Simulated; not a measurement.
# Be4Pd4, PBE: a self-consistent calculation at fixed positions

Program: an electronic-structure code (development build), plane waves with its own PAW datasets. The cell is disordered. It was generated, and needn't be a real material.

## Input

Lengths are in Å, energies in eV and positions fractional. Keys for the starting density, mixing and convergence are left out.

```yaml
crystal:
  lattice:
    - [4.668936, 0.917167, 0.140349]
    - [-0.259517, 3.997185, -0.799579]
    - [-0.553066, 0.484768, 5.195091]
  atoms:
    - { symbol: Be, position: [0.988081, 0.224088, 0.675661] }
    - { symbol: Be, position: [0.962691, 0.764522, 0.482792] }
    - { symbol: Be, position: [0.586309, 0.649482, 0.604802] }
    - { symbol: Be, position: [0.275938, 0.374585, 0.444136] }
    - { symbol: Pd, position: [0.522962, 0.183963, 0.804031] }
    - { symbol: Pd, position: [0.91222, 0.375641, 0.130746] }
    - { symbol: Pd, position: [0.557662, 0.933152, 0.24022] }
    - { symbol: Pd, position: [0.182128, 0.75953, 0.890135] }
kpoints:
  mp_grid: { grid: [4, 5, 4], shift: [0.0, 0.0, 0.0] }
magnetization:
  spin_polarized: false
scf:
  occupations: { method: cold, width: 0.2236 }
  lower_state_search: "off"
hamiltonian:
  pseudopotentials: { kind: paw }
  xc: pbe
basis:
  ecutwfc: 420
```

## Result

- Free energy: -28262.1753 eV per cell, -3532.7719 eV per atom (its zero depends on the PAW datasets)
- Energy extrapolated to zero smearing: -28262.1765 eV per cell
- Valence electrons: 80
- k-points at the start of the run: 42
- Spin: not polarised

Electrons near each atom are the smooth valence density's integral over a sphere (radii in Å: Be 1.31, Pd 1.40). The spheres may overlap, only waves up to 11 Å⁻¹ are summed, and the values aren't ionic charges.

| Atom | Electrons |
|---|---|
| Be 1 | 2.13 |
| Be 2 | 2.25 |
| Be 3 | 2.19 |
| Be 4 | 2.25 |
| Pd 5 | 17.56 |
| Pd 6 | 17.39 |
| Pd 7 | 17.41 |
| Pd 8 | 17.44 |

Long-wave Fourier components of the smooth valence density, as its integral over the cell times exp(-iG·r), in electrons:

| h k l | d, Å | Re | Im |
|---|---|---|---|
| 0 0 1 | 5.217 | 24.2 | -0.93 |
| 1 0 0 | 4.721 | -8.67 | 1.47 |
| 0 1 0 | 4.038 | 8.24 | -2.88 |
| 1 0 -1 | 3.582 | -8.69 | 1.08 |
| 1 0 1 | 3.424 | 20.7 | -7.68 |
| 0 1 -1 | 3.344 | -4.09 | -0.62 |
| 1 1 0 | 3.261 | -7.38 | 3.54 |
| 0 1 1 | 3.062 | -0.83 | 0.17 |
| 1 -1 0 | 2.907 | -34.0 | -3.79 |
| 1 1 -1 | 2.905 | 25.6 | -18.6 |
| 1 1 1 | 2.644 | -14.7 | 15.0 |
| 0 0 2 | 2.608 | -16.6 | 4.69 |
| 1 -1 1 | 2.581 | 3.30 | -0.88 |
| 1 -1 -1 | 2.500 | -34.8 | -8.04 |

This state isn't known to be the ground state.
